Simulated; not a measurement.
# BaN, a composed functional: a self-consistent calculation at fixed positions

Program: an electronic-structure code (development build), plane waves with its own PAW datasets. The cell is a known structure type with other elements put in, then strained and with its atoms displaced. It was generated, and needn't be a real material.

## Input

Lengths are in Å, energies in eV and positions fractional. Keys for the starting density, mixing and convergence are left out.

```yaml
crystal:
  lattice:
    - [-0.009014, 2.661831, 2.556228]
    - [2.72373, -0.095794, 2.643008]
    - [2.664043, 2.688924, -0.036107]
  atoms:
    - { symbol: Ba, position: [0.481352, 0.492383, 0.450513] }
    - { symbol: "N", position: [0.028261, 0.026138, 0.020203] }
kpoints:
  mp_grid: { grid: [4, 3, 4], shift: [0, 0, 0] }
magnetization:
  spin_polarized: false
scf:
  occupations: { method: gaussian, width: 0.0318 }
hamiltonian:
  pseudopotentials: { kind: paw }
  xc: { exchange: pbesol, correlation: pbesol, exx: { coeff: 0.109 } }
basis:
  ecutwfc: 420
```

## Result

The hybrid ran on the mesh above. Its free energy and density were then corrected to a 6×6×6 mesh, by adding the change that a PBEsol run showed between the two meshes.

- Free energy: -6253.4961 eV per cell, -3126.7481 eV per atom (its zero depends on the PAW datasets)
- Valence electrons: 15
- k-points at the start of the run: 26
- Spin: not polarised

Electrons near each atom are the smooth valence density's integral over a sphere (radii in Å: Ba 1.40, N 1.02). The spheres may overlap, only waves up to 11 Å⁻¹ are summed, and the values aren't ionic charges.

| Atom | Electrons |
|---|---|
| Ba 1 | 7.57 |
| N 2 | 4.65 |

Long-wave Fourier components of the smooth valence density, as its integral over the cell times exp(-iG·r), in electrons:

| h k l | d, Å | Re | Im |
|---|---|---|---|
| 0 1 0 | 3.186 | -0.23 | -0.78 |
| 0 0 1 | 3.094 | 0.06 | -1.56 |
| 1 0 0 | 3.050 | -0.07 | -1.03 |
| 1 1 1 | 3.039 | -0.04 | -3.20 |
| 1 0 1 | 2.720 | 5.59 | 0.20 |
| 0 1 1 | 2.697 | 5.61 | 0.05 |
| 1 1 0 | 2.615 | 5.40 | -0.62 |
| 1 -1 0 | 1.940 | 2.59 | 0.03 |
| 0 1 -1 | 1.930 | 2.54 | -0.26 |
| 1 2 1 | 1.895 | 1.97 | -0.75 |
| 1 1 2 | 1.892 | 1.90 | -0.57 |
| 1 0 -1 | 1.861 | 2.25 | -0.19 |
| 2 1 1 | 1.844 | 1.74 | -0.74 |
| 1 -1 1 | 1.669 | 1.16 | -0.30 |

This state isn't known to be the ground state.
